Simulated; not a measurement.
# Au2Sb2Yb2, PBE: a self-consistent calculation at fixed positions

Program: an electronic-structure code (development build), plane waves with its own PAW datasets. The cell is a crystal's, with a point defect. It was generated, and needn't be a real material.

## Input

Lengths are in Å, energies in eV and positions fractional. Keys for the starting density, mixing and convergence are left out.

```yaml
crystal:
  lattice:
    - [4.660845, 0.00591, 0.002312]
    - [-2.325304, 4.044175, 0.020052]
    - [0.003852, 0.040814, 7.730799]
  atoms:
    - { symbol: Au, position: [0.37515, 0.576381, 0.048762] }
    - { symbol: Sb, position: [0.686751, 0.293921, 0.501154] }
    - { symbol: Yb, position: [0.03997, 0.049148, 0.233647] }
    - { symbol: Yb, position: [0.965958, 0.910762, 0.749335] }
    - { symbol: Au, position: [0.436443, 0.721774, 0.452744] }
    - { symbol: Sb, position: [0.692592, 0.301871, 0.932393] }
kpoints:
  mp_grid: { grid: [5, 5, 3], shift: [0.0, 0.0, 0.5] }
magnetization:
  spin_polarized: false
scf:
  occupations: { method: fermi_dirac }
  lower_state_search: "off"
hamiltonian:
  pseudopotentials: { kind: paw }
  xc: pbe
basis:
  ecutwfc: 420
```

## Result

- Free energy: -66860.3140 eV per cell, -11143.3857 eV per atom (its zero depends on the PAW datasets)
- Energy extrapolated to zero smearing: -66860.2223 eV per cell
- Valence electrons: 116
- k-points at the start of the run: 38
- Spin: not polarised

Electrons near each atom are the smooth valence density's integral over a sphere (radii in Å: Au 1.40, Sb 1.40, Yb 1.40). The spheres may overlap, only waves up to 11 Å⁻¹ are summed, and the values aren't ionic charges.

| Atom | Electrons |
|---|---|
| Au 1 | 17.99 |
| Sb 2 | 13.36 |
| Yb 3 | 22.12 |
| Yb 4 | 22.09 |
| Au 5 | 18.05 |
| Sb 6 | 13.29 |

Long-wave Fourier components of the smooth valence density, as the integral over the cell of the density times exp(-iG·r), in electrons:

| h k l | d, Å | Re | Im |
|---|---|---|---|
| 0 0 1 | 7.731 | 0.96 | -4.62 |
| 0 1 0 | 4.047 | 12.3 | 4.30 |
| 1 0 0 | 4.043 | 5.37 | 3.88 |
| 1 -1 0 | 4.035 | 21.0 | 8.74 |
| 0 0 2 | 3.865 | 3.77 | 3.64 |
| 0 1 1 | 3.601 | -12.9 | -5.28 |
| 1 0 1 | 3.592 | -11.6 | -0.01 |
| 1 -1 -1 | 3.583 | -8.35 | 4.92 |
| 1 0 -1 | 3.574 | 21.9 | -10.5 |
| 1 -1 1 | 3.570 | 26.8 | -4.35 |
| 0 1 -1 | 3.570 | -2.29 | -7.43 |
| 0 1 2 | 2.810 | -39.9 | -4.49 |
| 1 0 2 | 2.803 | -58.9 | -3.07 |
| 1 -1 -2 | 2.797 | -44.4 | 24.5 |

This state isn't known to be the ground state.
